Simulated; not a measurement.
# Sm2O2Cl2, r2SCAN: a self-consistent calculation at fixed positions

Program: an electronic-structure code (development build), plane waves with its own PAW datasets. The cell is a known structure type with other elements put in, at an estimated volume. It was generated, and needn't be a real material.

## Input

Lengths are in Å, energies in eV and positions fractional. Keys for the starting density, mixing and convergence are left out.

```yaml
crystal:
  lattice:
    - [3.964358, 0.0, 0.0]
    - [0.0, 3.964358, 0.0]
    - [0.0, 0.0, 7.278273]
  atoms:
    - { symbol: Sm, position: [0.25, 0.25, 0.15763] }
    - { symbol: Sm, position: [0.75, 0.75, 0.84237] }
    - { symbol: O, position: [0.75, 0.25, 0.0] }
    - { symbol: O, position: [0.25, 0.75, 0.0] }
    - { symbol: Cl, position: [0.25, 0.25, 0.64087] }
    - { symbol: Cl, position: [0.75, 0.75, 0.35913] }
kpoints:
  mp_grid: { grid: [5, 5, 3], shift: [0.5, 0.5, 0.0] }
magnetization:
  spin_polarized: false
scf:
  occupations: { method: fermi_dirac }
  lower_state_search: standard
hamiltonian:
  pseudopotentials: { kind: paw }
  xc: r2scan
basis:
  ecutwfc: 500
```

## Result

- Free energy: -19824.4638 eV per cell, -3304.0773 eV per atom (its zero depends on the PAW datasets)
- Energy extrapolated to zero smearing: -19824.2361 eV per cell
- Valence electrons: 58
- k-points at the start of the run: 38 (the crystal's symmetry wasn't imposed)
- Spin: not polarised

Electrons near each atom are the smooth valence density's integral over a sphere (radii in Å: Sm 1.40, O 0.95, Cl 1.28). The spheres may overlap, only waves up to 11 Å⁻¹ are summed, and the values aren't ionic charges.

| Atom | Electrons |
|---|---|
| Sm 1 | 13.67 |
| Sm 2 | 13.67 |
| O 3 | 5.76 |
| O 4 | 5.76 |
| Cl 5 | 6.23 |
| Cl 6 | 6.23 |

Long-wave Fourier components of the smooth valence density, as its integral over the cell times exp(-iG·r), in electrons:

| h k l | d, Å | Re | Im |
|---|---|---|---|
| 0 0 1 | 7.278 | 18.9 | 0.00 |
| 0 0 2 | 3.639 | 0.37 | 0.00 |
| 0 1 1 | 3.481 | -9.73 | 0.00 |
| 0 1 -1 | 3.481 | 9.73 | 0.00 |
| 1 0 1 | 3.481 | -9.73 | 0.00 |
| 1 0 -1 | 3.481 | 9.73 | 0.00 |
| 1 1 0 | 2.803 | -13.7 | 0.00 |
| 1 -1 0 | 2.803 | 13.7 | 0.00 |
| 0 1 2 | 2.681 | -19.9 | 0.00 |
| 0 1 -2 | 2.681 | 19.9 | 0.00 |
| 1 0 2 | 2.681 | -19.9 | 0.00 |
| 1 0 -2 | 2.681 | 19.9 | 0.00 |
| 1 1 1 | 2.616 | 3.61 | 0.00 |
| 1 1 -1 | 2.616 | 3.63 | 0.00 |

This state isn't known to be the ground state.
